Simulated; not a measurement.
# Ba2Zn2P2F2, a composed functional: a self-consistent calculation at fixed positions

Program: an electronic-structure code (development build), plane waves with its own PAW datasets. The cell is a known structure type with other elements put in, at an estimated volume, with no exact symmetry. It was generated, and needn't be a real material.

## Input

Lengths are in Å, energies in eV and positions fractional. Keys for the starting density, mixing and convergence are left out.

```yaml
crystal:
  lattice:
    - [4.23008995, 0.04886831, -0.06898704]
    - [0.04886831, 4.28027429, 0.00535471]
    - [-0.15697487, 0.01218472, 9.61235898]
  atoms:
    - { symbol: Ba, position: [0.25909, 0.269094, 0.331754] }
    - { symbol: Ba, position: [0.785047, 0.736172, 0.674805] }
    - { symbol: Zn, position: [0.298941, 0.761385, 0.006575] }
    - { symbol: Zn, position: [0.776735, 0.209232, 0.002402] }
    - { symbol: P, position: [0.734658, 0.780599, 0.152985] }
    - { symbol: P, position: [0.256739, 0.311176, 0.850465] }
    - { symbol: F, position: [0.249793, 0.76958, 0.522317] }
    - { symbol: F, position: [0.757619, 0.221557, 0.499225] }
kpoints:
  mp_grid: { grid: [4, 4, 2], shift: [0.0, 0.0, 0.0] }
magnetization:
  spin_polarized: false
scf:
  occupations: { method: fermi_dirac, width: 0.1333 }
  lower_state_search: "off"
hamiltonian:
  pseudopotentials: { kind: paw }
  xc:
    exchange: { pbe: { weight: 1.0, kappa: 0.683, mu: 0.2194 } }
    correlation: pbe
basis:
  ecutwfc: 420
```

## Result

- Free energy: -21660.3869 eV per cell, -2707.5484 eV per atom (its zero depends on the PAW datasets)
- Energy extrapolated to zero smearing: -21660.3798 eV per cell
- Valence electrons: 68
- k-points at the start of the run: 20
- Spin: not polarised

Electrons near each atom are the smooth valence density's integral over a sphere (radii in Å: Ba 1.40, Zn 1.40, P 1.39, F 0.96). The spheres may overlap, only waves up to 11 Å⁻¹ are summed, and the values aren't ionic charges.

| Atom | Electrons |
|---|---|
| Ba 1 | 7.34 |
| Ba 2 | 7.37 |
| Zn 3 | 11.32 |
| Zn 4 | 11.25 |
| P 5 | 4.52 |
| P 6 | 4.45 |
| F 7 | 6.70 |
| F 8 | 6.69 |

Long-wave Fourier components of the smooth valence density, as its integral over the cell times exp(-iG·r), in electrons:

| h k l | d, Å | Re | Im |
|---|---|---|---|
| 0 0 1 | 9.608 | 6.29 | 0.42 |
| 0 0 2 | 4.804 | 23.9 | -2.58 |
| 0 1 0 | 4.279 | 3.37 | 0.56 |
| 1 0 0 | 4.228 | -0.55 | 0.21 |
| 1 0 -1 | 3.917 | 1.28 | -1.05 |
| 0 1 1 | 3.914 | -3.66 | -0.69 |
| 0 1 -1 | 3.905 | 6.44 | 1.69 |
| 1 0 1 | 3.824 | -5.51 | 1.88 |
| 1 0 -2 | 3.227 | -9.50 | 0.79 |
| 0 0 3 | 3.203 | 10.0 | 0.45 |
| 0 1 2 | 3.200 | 17.3 | -1.89 |
| 0 1 -2 | 3.191 | -7.12 | 1.22 |
| 1 0 2 | 3.123 | 6.57 | -0.32 |
| 1 1 0 | 3.043 | 16.8 | -0.27 |

This state isn't known to be the ground state.
